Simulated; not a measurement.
# Cs4Si2C4, HSE06: a self-consistent calculation at fixed positions

Program: an electronic-structure code (development build), plane waves with its own PAW datasets. The cell is a known structure type with other elements put in, at an estimated volume. It was generated, and needn't be a real material.

## Input

Lengths are in Å, energies in eV and positions fractional. Keys for the starting density, mixing and convergence are left out.

```yaml
crystal:
  lattice:
    - [0.0, 0.0, 5.816901]
    - [6.631323, -3.50272, 2.90845]
    - [6.631323, 3.50272, -2.90845]
  atoms:
    - { symbol: Cs, position: [0.3364, 0.0147, 0.6875] }
    - { symbol: Cs, position: [0.6636, 0.9853, 0.3125] }
    - { symbol: Cs, position: [0.1636, 0.6875, 0.0147] }
    - { symbol: Cs, position: [0.8364, 0.3125, 0.9853] }
    - { symbol: Si, position: [0.25, 0.5, 0.5] }
    - { symbol: Si, position: [0.75, 0.5, 0.5] }
    - { symbol: C, position: [0.348, 0.7393, 0.4353] }
    - { symbol: C, position: [0.652, 0.2607, 0.5647] }
    - { symbol: C, position: [0.152, 0.4353, 0.7393] }
    - { symbol: C, position: [0.848, 0.5647, 0.2607] }
kpoints:
  mp_grid: { grid: [2, 2, 2], shift: [0, 0, 0] }
magnetization:
  spin_polarized: false
scf:
  occupations: { method: fermi_dirac, width: 0.0144 }
hamiltonian:
  pseudopotentials: { kind: paw }
  xc: hse06
basis:
  ecutwfc: 420
```

## Result

The hybrid ran on the mesh above. Its free energy and density were then corrected to a 4×3×3 mesh, by adding the change that a PBE run showed between the two meshes.

- Free energy: -24966.9808 eV per cell, -2496.6981 eV per atom (its zero depends on the PAW datasets)
- Valence electrons: 60
- k-points at the start of the run: 5
- Spin: not polarised

Electrons near each atom are the smooth valence density's integral over a sphere (radii in Å: Cs 1.40, Si 1.40, C 1.06). The spheres may overlap, only waves up to 11 Å⁻¹ are summed, and the values aren't ionic charges.

| Atom | Electrons |
|---|---|
| Cs 1 | 6.71 |
| Cs 2 | 6.71 |
| Cs 3 | 6.71 |
| Cs 4 | 6.71 |
| Si 5 | 3.49 |
| Si 6 | 3.49 |
| C 7 | 3.37 |
| C 8 | 3.37 |
| C 9 | 3.37 |
| C 10 | 3.37 |

Long-wave Fourier components of the smooth valence density, as its integral over the cell times exp(-iG·r), in electrons:

| h k l | d, Å | Re | Im |
|---|---|---|---|
| 0 1 1 | 6.631 | 4.66 | 0.00 |
| 0 0 1 | 6.194 | -4.91 | 0.00 |
| 0 1 0 | 6.194 | -4.91 | 0.00 |
| 0 2 1 | 3.739 | -11.1 | 0.00 |
| 0 1 2 | 3.739 | -11.1 | 0.00 |
| 1 1 1 | 3.709 | 5.23 | 0.00 |
| 1 -1 -1 | 3.709 | -5.23 | 0.00 |
| 1 0 -2 | 3.709 | 5.23 | 0.00 |
| 1 2 0 | 3.709 | -5.23 | 0.00 |
| 0 1 -1 | 3.503 | -8.40 | 0.00 |
| 0 2 2 | 3.316 | -15.7 | 0.00 |
| 0 0 2 | 3.097 | 2.30 | 0.00 |
| 0 2 0 | 3.097 | 2.30 | 0.00 |
| 1 0 1 | 2.927 | 12.6 | 0.00 |

This state isn't known to be the ground state.
